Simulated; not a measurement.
# BeNiEr, PBEsol with spin-orbit coupling: a self-consistent calculation at fixed positions

Program: an electronic-structure code (development build), plane waves with its own PAW datasets. The cell is a known structure type with other elements put in, then strained and with its atoms displaced. It was generated, and needn't be a real material.

## Input

Lengths are in Å, energies in eV and positions fractional. Keys for the starting density, mixing and convergence are left out.

```yaml
crystal:
  lattice:
    - [0.038782, 2.838313, 2.855369]
    - [2.838328, 0.035189, 2.858963]
    - [2.84682, 2.850399, 0.026696]
  atoms:
    - { symbol: Be, position: [0.993646, 0.996639, 0.00238] }
    - { symbol: Ni, position: [0.242287, 0.261735, 0.237894], spin: 2, spin_axis: [0.70665, 0.70754, 0.00663] }
    - { symbol: Er, position: [0.505417, 0.512668, 0.488516], spin: 3, spin_axis: [0.70665, 0.70754, 0.00663] }
kpoints:
  mp_grid: { grid: [6, 6, 6], shift: [0.0, 0.0, 0.5] }
magnetization:
  noncollinear: true
  spin_orbit: true
scf:
  occupations: { method: fermi_dirac, width: 0.1079 }
hamiltonian:
  pseudopotentials: { kind: paw_fr }
  xc: pbesol
basis:
  ecutwfc: 420
```

## Result

- Free energy: -17882.3254 eV per cell, -5960.7751 eV per atom (its zero depends on the PAW datasets)
- Energy extrapolated to zero smearing: -17882.2297 eV per cell
- Valence electrons: 42
- k-points at the start of the run: 216
- Spin: spinor wavefunctions
- Total spin moment of the cell: about (1.4, 1.1, 1.4) μB

Electrons near each atom are the smooth valence density's integral over a sphere (radii in Å: Be 1.31, Ni 1.38, Er 1.40). The spheres may overlap, only waves up to 11 Å⁻¹ are summed, and the values aren't ionic charges. The spin moments are the program's own, under a smooth weight round each atom that overlaps its neighbours', so an atom can show some of a neighbour's spin and they needn't add up to the total.

| Atom | Electrons | Spin moment (x, y, z), μB |
|---|---|---|
| Be 1 | 1.89 | -0.02, -0.01, -0.02 |
| Ni 2 | 18.08 | 0.03, 0.02, 0.03 |
| Er 3 | 20.36 | 1.37, 1.09, 1.44 |

Long-wave Fourier components of the smooth valence density, as its integral over the cell times exp(-iG·r), in electrons:

| h k l | d, Å | Re | Im |
|---|---|---|---|
| 1 1 1 | 3.308 | -15.4 | 14.9 |
| 0 0 1 | 3.267 | -13.4 | -15.2 |
| 0 1 0 | 3.253 | -15.5 | -12.9 |
| 1 0 0 | 3.248 | -13.8 | -13.6 |
| 1 1 0 | 2.844 | 1.06 | -1.21 |
| 1 0 1 | 2.826 | 1.21 | -1.11 |
| 0 1 1 | 2.823 | 1.11 | -0.13 |
| 1 1 2 | 2.014 | 20.7 | 1.65 |
| 1 2 1 | 2.014 | 20.7 | -1.47 |
| 2 1 1 | 2.013 | 20.7 | 0.27 |
| 0 1 -1 | 1.997 | 20.3 | -3.08 |
| 1 0 -1 | 1.993 | 20.5 | -1.36 |
| 1 -1 0 | 1.981 | 20.3 | 1.72 |
| 2 2 1 | 1.724 | -8.08 | -7.77 |

This state isn't known to be the ground state. An open f shell has many self-consistent states, and a run often ends in a higher one.
